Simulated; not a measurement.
# Cr6C2N2, r2SCAN: a self-consistent calculation at fixed positions

Program: an electronic-structure code (development build), plane waves with its own PAW datasets. The cell is a known structure type with other elements put in, at an estimated volume. It was generated, and needn't be a real material.

## Input

Lengths are in Å, energies in eV and positions fractional. Keys for the starting density, mixing and convergence are left out.

```yaml
crystal:
  lattice:
    - [5.009002, 0.0, 0.0]
    - [0.0, 5.009002, 0.0]
    - [0.0, 0.0, 3.738812]
  atoms:
    - { symbol: Cr, position: [0.2041, 0.7041, 0.0655] }
    - { symbol: Cr, position: [0.7041, 0.7959, 0.9345] }
    - { symbol: Cr, position: [0.7959, 0.2959, 0.0655] }
    - { symbol: Cr, position: [0.2959, 0.2041, 0.9345] }
    - { symbol: C, position: [0.0, 0.5, 0.548] }
    - { symbol: C, position: [0.5, 0.0, 0.452] }
    - { symbol: Cr, position: [0.0, 0.0, 0.5] }
    - { symbol: Cr, position: [0.5, 0.5, 0.5] }
    - { symbol: "N", position: [0.0, 0.0, 0.0] }
    - { symbol: "N", position: [0.5, 0.5, 0.0] }
kpoints:
  mp_grid: { grid: [4, 4, 5], shift: [0.5, 0.5, 0.0] }
magnetization:
  spin_polarized: false
scf:
  occupations: { method: methfessel_paxton, width: 0.0101 }
  lower_state_search: "off"
hamiltonian:
  pseudopotentials: { kind: paw }
  xc: r2scan
basis:
  ecutwfc: 500
```

## Result

- Free energy: -21563.9133 eV per cell, -2156.3913 eV per atom (its zero depends on the PAW datasets)
- Energy extrapolated to zero smearing: -21563.9132 eV per cell
- Valence electrons: 102
- k-points at the start of the run: 9
- Spin: not polarised

Electrons near each atom are the smooth valence density's integral over a sphere (radii in Å: Cr 1.40, C 1.06, N 1.02). The spheres may overlap, only waves up to 11 Å⁻¹ are summed, and the values aren't ionic charges.

| Atom | Electrons |
|---|---|
| Cr 1 | 14.68 |
| Cr 2 | 14.68 |
| Cr 3 | 14.68 |
| Cr 4 | 14.68 |
| C 5 | 3.49 |
| C 6 | 3.49 |
| Cr 7 | 14.43 |
| Cr 8 | 14.43 |
| N 9 | 5.68 |
| N 10 | 5.68 |

Long-wave Fourier components of the smooth valence density, as its integral over the cell times exp(-iG·r), in electrons:

| h k l | d, Å | Re | Im |
|---|---|---|---|
| 0 0 1 | 3.739 | 20.1 | 0.00 |
| 1 1 0 | 3.542 | 19.5 | 0.00 |
| 1 -1 0 | 3.542 | 19.5 | 0.00 |
| 0 1 1 | 2.996 | 0.00 | 2.99 |
| 0 1 -1 | 2.996 | 0.00 | -2.99 |
| 1 0 1 | 2.996 | 0.00 | -2.99 |
| 1 0 -1 | 2.996 | 0.00 | 2.99 |
| 1 1 1 | 2.571 | -9.77 | -12.5 |
| 1 1 -1 | 2.571 | -9.77 | 12.5 |
| 1 -1 1 | 2.571 | -9.77 | 12.5 |
| 1 -1 -1 | 2.571 | -9.77 | -12.5 |
| 0 2 0 | 2.505 | -1.76 | 0.00 |
| 2 0 0 | 2.505 | -1.76 | 0.00 |
| 1 2 0 | 2.240 | -15.6 | 0.00 |

This state isn't known to be the ground state.
